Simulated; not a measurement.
# ZnWO6Sr2, r2SCAN: a self-consistent calculation at fixed positions

Program: an electronic-structure code (development build), plane waves with its own PAW datasets. The cell is strained, with displaced atoms. It was generated, and needn't be a real material.

## Input

Lengths are in Å, energies in eV and positions fractional. Keys for the starting density, mixing and convergence are left out.

```yaml
crystal:
  lattice:
    - [0.028121, 3.965162, 4.074951]
    - [3.986322, 0.06715, 4.035922]
    - [4.008124, 3.947935, 0.045348]
  atoms:
    - { symbol: Zn, position: [0.488861, 0.50109, 0.50697] }
    - { symbol: W, position: [0.007111, 0.99354, 0.006802] }
    - { symbol: O, position: [0.718642, 0.279596, 0.267115] }
    - { symbol: O, position: [0.266737, 0.737469, 0.26431] }
    - { symbol: O, position: [0.282942, 0.724926, 0.725371] }
    - { symbol: O, position: [0.725615, 0.277828, 0.730791] }
    - { symbol: O, position: [0.265851, 0.28102, 0.731543] }
    - { symbol: O, position: [0.735537, 0.729133, 0.277212] }
    - { symbol: Sr, position: [0.254499, 0.245071, 0.246327] }
    - { symbol: Sr, position: [0.75782, 0.756031, 0.753599] }
kpoints:
  mp_grid: { grid: [4, 4, 4], shift: [0.5, 0.0, 0.5] }
magnetization:
  spin_polarized: false
scf:
  occupations: { method: fermi_dirac, width: 0.04 }
  lower_state_search: "off"
hamiltonian:
  pseudopotentials: { kind: paw }
  xc: r2scan
basis:
  ecutwfc: 500
```

## Result

- Free energy: -24249.3854 eV per cell, -2424.9385 eV per atom (its zero depends on the PAW datasets)
- Energy extrapolated to zero smearing: -24249.3853 eV per cell
- Valence electrons: 82
- k-points at the start of the run: 32
- Spin: not polarised

Electrons near each atom are the smooth valence density's integral over a sphere (radii in Å: Zn 1.40, W 1.40, O 0.95, Sr 1.40). The spheres may overlap, only waves up to 11 Å⁻¹ are summed, and the values aren't ionic charges.

| Atom | Electrons |
|---|---|
| Zn 1 | 13.93 |
| W 2 | 12.09 |
| O 3 | 5.69 |
| O 4 | 5.73 |
| O 5 | 5.72 |
| O 6 | 5.70 |
| O 7 | 5.71 |
| O 8 | 5.67 |
| Sr 9 | 8.00 |
| Sr 10 | 8.01 |

Long-wave Fourier components of the smooth valence density, as its integral over the cell times exp(-iG·r), in electrons:

| h k l | d, Å | Re | Im |
|---|---|---|---|
| 1 1 1 | 4.649 | -4.34 | -0.51 |
| 1 0 0 | 4.605 | -4.38 | -1.12 |
| 0 0 1 | 4.579 | -3.74 | 0.06 |
| 0 1 0 | 4.545 | -4.48 | 0.55 |
| 1 1 0 | 4.032 | 17.2 | 1.01 |
| 0 1 1 | 3.983 | 17.2 | -1.51 |
| 1 0 1 | 3.922 | 17.0 | -0.60 |
| 2 1 1 | 2.842 | 15.0 | -0.12 |
| 1 2 1 | 2.836 | 15.3 | 0.08 |
| 1 0 -1 | 2.832 | 15.3 | 0.70 |
| 1 1 2 | 2.812 | 14.9 | -2.23 |
| 0 1 -1 | 2.782 | 15.0 | 1.06 |
| 1 -1 0 | 2.777 | 15.1 | -0.68 |
| 2 2 1 | 2.441 | 0.18 | -1.18 |

This state isn't known to be the ground state.
